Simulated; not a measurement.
# Ca2Mn2Sb4, r2SCAN: a self-consistent calculation at fixed positions

Program: an electronic-structure code (development build), plane waves with its own PAW datasets. The cell is a slab in vacuum. It was generated, and needn't be a real material.

## Input

Lengths are in Å, energies in eV and positions fractional. Keys for the starting density, mixing and convergence are left out.

```yaml
crystal:
  lattice:
    - [4.379061, 0.0, 0.0]
    - [0.00222, 4.382024, 0.0]
    - [0.0, 0.0, 25.23849791]
  atoms:
    - { symbol: Ca, position: [0.998279, 0.464069, 0.43479584] }
    - { symbol: Ca, position: [0.434158, 0.020339, 0.66321292] }
    - { symbol: Mn, position: [0.97682, 0.993077, 0.54989582] }
    - { symbol: Mn, position: [0.487846, 0.513231, 0.54639784] }
    - { symbol: Sb, position: [0.037328, 0.056885, 0.33929475] }
    - { symbol: Sb, position: [0.512944, 0.517223, 0.33678708] }
    - { symbol: Sb, position: [0.029519, 0.46399, 0.61670823] }
    - { symbol: Sb, position: [0.531616, 0.061865, 0.47710567] }
kpoints:
  mp_grid: { grid: [4, 4, 1], shift: [0.5, 0.0, 0.0] }
magnetization:
  spin_polarized: false
scf:
  occupations: { method: gaussian, width: 0.2663 }
  lower_state_search: "off"
hamiltonian:
  pseudopotentials: { kind: paw }
  xc: r2scan
efield:
  axis: 3
  dipole_correction: true
basis:
  ecutwfc: 500
```

## Result

- Free energy: -37445.3926 eV per cell, -4680.6741 eV per atom (its zero depends on the PAW datasets)
- Energy extrapolated to zero smearing: -37445.1752 eV per cell
- Valence electrons: 110
- k-points at the start of the run: 8
- Spin: not polarised

Electrons near each atom are the smooth valence density's integral over a sphere (radii in Å: Ca 1.40, Mn 1.40, Sb 1.40). The spheres may overlap, only waves up to 11 Å⁻¹ are summed, and the values aren't ionic charges.

| Atom | Electrons |
|---|---|
| Ca 1 | 8.46 |
| Ca 2 | 8.35 |
| Mn 3 | 14.15 |
| Mn 4 | 14.15 |
| Sb 5 | 13.05 |
| Sb 6 | 13.01 |
| Sb 7 | 13.23 |
| Sb 8 | 13.19 |

Long-wave Fourier components of the smooth valence density, as the integral over the cell of the density times exp(-iG·r), in electrons:

| h k l | d, Å | Re | Im |
|---|---|---|---|
| 0 0 1 | 25.238 | -84.0 | -4.12 |
| 0 0 2 | 12.619 | 28.7 | -2.63 |
| 0 0 3 | 8.413 | 11.5 | 17.6 |
| 0 0 4 | 6.310 | -13.3 | -26.8 |
| 0 0 5 | 5.048 | -8.30 | 20.3 |
| 0 1 0 | 4.382 | -1.24 | -10.7 |
| 1 0 0 | 4.379 | 0.47 | -3.52 |
| 0 1 1 | 4.317 | -0.71 | 8.75 |
| 0 1 -1 | 4.317 | 2.35 | 7.49 |
| 1 0 1 | 4.315 | 2.16 | 2.24 |
| 1 0 -1 | 4.315 | -2.80 | -0.48 |
| 0 0 6 | 4.206 | 21.2 | -3.08 |
| 0 1 2 | 4.139 | 3.73 | -0.81 |
| 0 1 -2 | 4.139 | -1.01 | -4.36 |

This state isn't known to be the ground state. Spin polarisation was switched off, and a magnetic state may lie much lower.
